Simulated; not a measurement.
# O6Ti2Ru2, PBE +U: a self-consistent calculation at fixed positions

Program: an electronic-structure code (development build), plane waves with its own PAW datasets. The cell is a known structure type with other elements put in, at an estimated volume. It was generated, and needn't be a real material.

## Input

Lengths are in Å, energies in eV and positions fractional. Keys for the starting density, mixing and convergence are left out.

```yaml
crystal:
  lattice:
    - [2.39196675, -4.61161431, 0.0]
    - [0.0, 2.92613956, -4.29257097]
    - [3.24952233, 4.61161431, 0.0]
  atoms:
    - { symbol: O, position: [0.49, 0.72, 0.64] }
    - { symbol: O, position: [0.28, 0.13, 0.64] }
    - { symbol: O, position: [0.87, 0.51, 0.64] }
    - { symbol: O, position: [0.51, 0.28, 0.36] }
    - { symbol: O, position: [0.72, 0.87, 0.36] }
    - { symbol: O, position: [0.13, 0.49, 0.36] }
    - { symbol: Ti, position: [0.151, 0.849, 0.453] }
    - { symbol: Ti, position: [0.849, 0.151, 0.547] }
    - { symbol: Ru, position: [0.35, 0.65, 0.05] }
    - { symbol: Ru, position: [0.65, 0.35, 0.95] }
kpoints:
  mp_grid: { grid: [4, 4, 4], shift: [0.0, 0.0, 0.0] }
magnetization:
  spin_polarized: true
scf:
  occupations: { method: fermi_dirac, width: 0.0234 }
hamiltonian:
  pseudopotentials: { kind: paw }
  xc: pbe
  hubbard:
    projectors: all-electron-ortho-atomic
    sites: [{ species: Ti, l: d, u_eff: 4.57 }]
basis:
  ecutwfc: 420
```

## Result

- Free energy: -20147.2106 eV per cell, -2014.7211 eV per atom (its zero depends on the PAW datasets)
- Energy extrapolated to zero smearing: -20147.2032 eV per cell
- Valence electrons: 92
- k-points at the start of the run: 36 (the crystal's symmetry wasn't imposed)
- Spin: collinear
- Total spin moment of the cell: about 2.4 μB

Electrons near each atom are the smooth valence density's integral over a sphere (radii in Å: O 0.95, Ti 1.40, Ru 1.40). The spheres may overlap, only waves up to 11 Å⁻¹ are summed, and the values aren't ionic charges. The spin moments are the program's own, from other spheres that don't overlap.

| Atom | Electrons | Spin moment, μB |
|---|---|---|
| O 1 | 5.71 | 0.02 |
| O 2 | 5.71 | 0.02 |
| O 3 | 5.71 | 0.02 |
| O 4 | 5.71 | 0.02 |
| O 5 | 5.71 | 0.02 |
| O 6 | 5.71 | 0.02 |
| Ti 7 | 12.02 | 0.01 |
| Ti 8 | 12.02 | 0.01 |
| Ru 9 | 14.83 | 0.92 |
| Ru 10 | 14.83 | 0.92 |

Long-wave Fourier components of the smooth valence density, as its integral over the cell times exp(-iG·r), in electrons:

| h k l | d, Å | Re | Im |
|---|---|---|---|
| 0 0 1 | 4.778 | -14.1 | 0.00 |
| 1 0 0 | 4.293 | -9.23 | 0.00 |
| 0 1 0 | 4.293 | -9.23 | 0.00 |
| 1 -1 -1 | 4.293 | -9.23 | 0.00 |
| 1 0 -1 | 3.811 | -11.9 | 0.00 |
| 0 1 1 | 3.811 | -11.9 | 0.00 |
| 1 -1 0 | 3.811 | -11.9 | 0.00 |
| 1 0 1 | 2.803 | -20.5 | 0.00 |
| 0 1 -1 | 2.803 | -20.5 | 0.00 |
| 1 -1 -2 | 2.803 | -20.5 | 0.00 |
| 1 1 0 | 2.598 | 18.5 | 0.00 |
| 2 -1 -1 | 2.598 | 18.5 | 0.00 |
| 1 -2 -1 | 2.598 | 18.5 | 0.00 |
| 1 0 -2 | 2.418 | 3.54 | 0.00 |

This state isn't known to be the ground state.
